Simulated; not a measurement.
# Se5PTl6B2, PBE: a self-consistent calculation at fixed positions

Program: an electronic-structure code (development build), plane waves with its own PAW datasets. The cell is a crystal's, with a point defect. It was generated, and needn't be a real material.

## Input

Lengths are in Å, energies in eV and positions fractional. Keys for the starting density, mixing and convergence are left out.

```yaml
crystal:
  lattice:
    - [5.495469, -0.009802, -0.022829]
    - [-0.017846, 9.963619, -0.014621]
    - [-0.924585, -0.008234, 6.760384]
  atoms:
    - { symbol: Se, position: [0.660618, 0.249027, 0.425845] }
    - { symbol: P, position: [0.292076, 0.757834, 0.557039] }
    - { symbol: Se, position: [0.265748, 0.088492, 0.197752] }
    - { symbol: Se, position: [0.756121, 0.586015, 0.830699] }
    - { symbol: Se, position: [0.748889, 0.92017, 0.839486] }
    - { symbol: Se, position: [0.238122, 0.428495, 0.185574] }
    - { symbol: Tl, position: [0.780536, 0.558217, 0.347825] }
    - { symbol: Tl, position: [0.280479, 0.074662, 0.662851] }
    - { symbol: Tl, position: [0.276718, 0.426773, 0.66599] }
    - { symbol: Tl, position: [0.717219, 0.980658, 0.315152] }
    - { symbol: Tl, position: [0.801203, 0.230803, 0.967069] }
    - { symbol: Tl, position: [0.217193, 0.754933, 0.014367] }
    - { symbol: B, position: [0.394019, 0.242435, 0.245524] }
    - { symbol: B, position: [0.60077, 0.733671, 0.75451] }
kpoints:
  mp_grid: { grid: [4, 2, 3], shift: [0.0, 0.0, 0.0] }
magnetization:
  spin_polarized: false
scf:
  occupations: { method: fermi_dirac }
  lower_state_search: "off"
hamiltonian:
  pseudopotentials: { kind: paw }
  xc: pbe
basis:
  ecutwfc: 420
```

## Result

- Free energy: -97077.5961 eV per cell, -6934.1140 eV per atom (its zero depends on the PAW datasets)
- Energy extrapolated to zero smearing: -97077.5226 eV per cell
- Valence electrons: 169
- k-points at the start of the run: 14
- Spin: not polarised

Electrons near each atom are the smooth valence density's integral over a sphere (radii in Å: Se 1.40, P 1.39, Tl 1.40, B 1.15). The spheres may overlap, only waves up to 11 Å⁻¹ are summed, and the values aren't ionic charges.

| Atom | Electrons |
|---|---|
| Se 1 | 15.37 |
| P 2 | 4.23 |
| Se 3 | 15.49 |
| Se 4 | 15.34 |
| Se 5 | 15.02 |
| Se 6 | 15.04 |
| Tl 7 | 11.16 |
| Tl 8 | 11.19 |
| Tl 9 | 11.17 |
| Tl 10 | 11.26 |
| Tl 11 | 11.17 |
| Tl 12 | 11.17 |
| B 13 | 3.69 |
| B 14 | 3.17 |

Long-wave Fourier components of the smooth valence density, as its integral over the cell times exp(-iG·r), in electrons:

| h k l | d, Å | Re | Im |
|---|---|---|---|
| 0 1 0 | 9.963 | 2.17 | -15.2 |
| 0 0 1 | 6.756 | 8.31 | -6.21 |
| 0 1 -1 | 5.600 | 24.0 | 15.3 |
| 0 1 1 | 5.584 | -19.6 | 12.3 |
| 1 0 0 | 5.442 | -10.5 | 7.93 |
| 0 2 0 | 4.982 | 16.4 | -8.65 |
| 1 -1 0 | 4.784 | 2.78 | -5.50 |
| 1 1 0 | 4.768 | -14.8 | 9.92 |
| 1 0 -1 | 4.561 | 28.0 | -4.45 |
| 1 -1 -1 | 4.149 | 5.97 | 0.91 |
| 1 1 -1 | 4.145 | -6.40 | -2.21 |
| 0 2 -1 | 4.015 | -1.17 | 3.57 |
| 0 2 1 | 4.004 | -7.54 | -0.36 |
| 1 0 1 | 3.975 | -1.87 | -1.81 |

This state isn't known to be the ground state.
